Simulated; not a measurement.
# Sc4Sn8, a composed functional: a self-consistent calculation at fixed positions

Program: an electronic-structure code (development build), plane waves with its own PAW datasets. The cell is strained, with displaced atoms. It was generated, and needn't be a real material.

## Input

Lengths are in Å, energies in eV and positions fractional. Keys for the starting density, mixing and convergence are left out.

```yaml
crystal:
  lattice:
    - [-0.008136, 4.24588, -0.005616]
    - [4.259743, -0.008136, -0.000469]
    - [2.127522, 2.139462, -15.620282]
  atoms:
    - { symbol: Sc, position: [0.507745, 0.257708, 0.606609] }
    - { symbol: Sc, position: [0.208273, 0.488069, 0.09472] }
    - { symbol: Sc, position: [0.589663, 0.780671, 0.386233] }
    - { symbol: Sc, position: [0.822171, 0.602844, 0.892587] }
    - { symbol: Sn, position: [0.312955, 0.956118, 0.930338] }
    - { symbol: Sn, position: [0.100578, 0.26687, 0.409932] }
    - { symbol: Sn, position: [0.753938, 0.035092, 0.048704] }
    - { symbol: Sn, position: [0.914599, 0.752261, 0.587582] }
    - { symbol: Sn, position: [0.638856, 0.357376, 0.244996] }
    - { symbol: Sn, position: [0.362693, 0.662525, 0.747786] }
    - { symbol: Sn, position: [0.848534, 0.133359, 0.753027] }
    - { symbol: Sn, position: [0.136274, 0.913386, 0.229777] }
kpoints:
  mp_grid: { grid: [4, 4, 2], shift: [0.0, 0.0, 0.0] }
magnetization:
  spin_polarized: false
scf:
  occupations: { method: fermi_dirac }
  lower_state_search: "off"
hamiltonian:
  pseudopotentials: { kind: paw }
  xc:
    exchange: { pbe: { weight: 1.0, kappa: 0.523, mu: 0.2395 } }
    correlation: pbe
basis:
  ecutwfc: 420
```

## Result

- Free energy: -56798.1836 eV per cell, -4733.1820 eV per atom (its zero depends on the PAW datasets)
- Energy extrapolated to zero smearing: -56798.0560 eV per cell
- Valence electrons: 156
- k-points at the start of the run: 20
- Spin: not polarised

Electrons near each atom are the smooth valence density's integral over a sphere (radii in Å: Sc 1.40, Sn 1.40). The spheres may overlap, only waves up to 11 Å⁻¹ are summed, and the values aren't ionic charges.

| Atom | Electrons |
|---|---|
| Sc 1 | 9.61 |
| Sc 2 | 9.54 |
| Sc 3 | 9.49 |
| Sc 4 | 9.65 |
| Sn 5 | 12.45 |
| Sn 6 | 12.26 |
| Sn 7 | 12.37 |
| Sn 8 | 12.33 |
| Sn 9 | 12.36 |
| Sn 10 | 12.38 |
| Sn 11 | 12.38 |
| Sn 12 | 12.35 |

Long-wave Fourier components of the smooth valence density, as the integral over the cell of the density times exp(-iG·r), in electrons:

| h k l | d, Å | Re | Im |
|---|---|---|---|
| 0 0 1 | 15.617 | 5.20 | 1.92 |
| 0 0 2 | 7.809 | -11.1 | -0.60 |
| 0 0 3 | 5.206 | 9.46 | 1.08 |
| 0 1 1 | 4.221 | -1.80 | 4.36 |
| 0 1 0 | 4.221 | 9.74 | 3.14 |
| 1 0 1 | 4.209 | -6.86 | -4.84 |
| 1 0 0 | 4.206 | 3.74 | 4.85 |
| 0 1 2 | 3.943 | 1.90 | 4.36 |
| 0 1 -1 | 3.942 | 17.4 | 3.66 |
| 1 0 2 | 3.935 | 8.07 | -1.16 |
| 1 0 -1 | 3.928 | 4.07 | -0.97 |
| 0 0 4 | 3.904 | 0.86 | 2.61 |
| 0 1 3 | 3.520 | -1.48 | 0.72 |
| 0 1 -2 | 3.519 | 9.61 | -0.23 |

This state isn't known to be the ground state.
